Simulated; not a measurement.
# La2Be2Se2, PBE: a self-consistent calculation at fixed positions

Program: an electronic-structure code (development build), plane waves with its own PAW datasets. The cell is a known structure type with other elements put in, at an estimated volume. It was generated, and needn't be a real material.

## Input

Lengths are in Å, energies in eV and positions fractional. Keys for the starting density, mixing and convergence are left out.

```yaml
crystal:
  lattice:
    - [4.149346, 0.0, 0.0]
    - [0.0, 4.149346, 0.0]
    - [0.0, 0.0, 7.186912]
  atoms:
    - { symbol: La, position: [0.25, 0.25, 0.23005] }
    - { symbol: La, position: [0.75, 0.75, 0.76995] }
    - { symbol: Be, position: [0.25, 0.25, 0.6504] }
    - { symbol: Be, position: [0.75, 0.75, 0.3496] }
    - { symbol: Se, position: [0.75, 0.25, 0.0] }
    - { symbol: Se, position: [0.25, 0.75, 0.0] }
kpoints:
  mp_grid: { grid: [4, 4, 3], shift: [0.0, 0.0, 0.5] }
magnetization:
  spin_polarized: false
scf:
  occupations: { method: fermi_dirac, width: 0.0129 }
  lower_state_search: "off"
hamiltonian:
  pseudopotentials: { kind: paw }
  xc: pbe
basis:
  ecutwfc: 420
```

## Result

- Free energy: -23621.7284 eV per cell, -3936.9547 eV per atom (its zero depends on the PAW datasets)
- Energy extrapolated to zero smearing: -23621.7275 eV per cell
- Valence electrons: 58
- k-points at the start of the run: 12
- Spin: not polarised

Electrons near each atom are the smooth valence density's integral over a sphere (radii in Å: La 1.40, Be 1.31, Se 1.40). The spheres may overlap, only waves up to 11 Å⁻¹ are summed, and the values aren't ionic charges.

| Atom | Electrons |
|---|---|
| La 1 | 8.61 |
| La 2 | 8.61 |
| Be 3 | 1.39 |
| Be 4 | 1.39 |
| Se 5 | 15.53 |
| Se 6 | 15.53 |

Long-wave Fourier components of the smooth valence density, as its integral over the cell times exp(-iG·r), in electrons:

| h k l | d, Å | Re | Im |
|---|---|---|---|
| 0 0 1 | 7.187 | 30.0 | 0.00 |
| 0 0 2 | 3.594 | 13.6 | 0.00 |
| 0 1 1 | 3.593 | -9.30 | 0.00 |
| 0 1 -1 | 3.593 | 9.30 | 0.00 |
| 1 0 1 | 3.593 | -9.30 | 0.00 |
| 1 0 -1 | 3.593 | 9.30 | 0.00 |
| 1 1 0 | 2.934 | 13.0 | 0.00 |
| 1 -1 0 | 2.934 | -13.0 | 0.00 |
| 0 1 2 | 2.716 | -2.41 | 0.00 |
| 0 1 -2 | 2.716 | 2.41 | 0.00 |
| 1 0 2 | 2.716 | -2.41 | 0.00 |
| 1 0 -2 | 2.716 | 2.41 | 0.00 |
| 1 1 1 | 2.716 | 19.9 | 0.00 |
| 1 1 -1 | 2.716 | 19.9 | 0.00 |

This state isn't known to be the ground state.
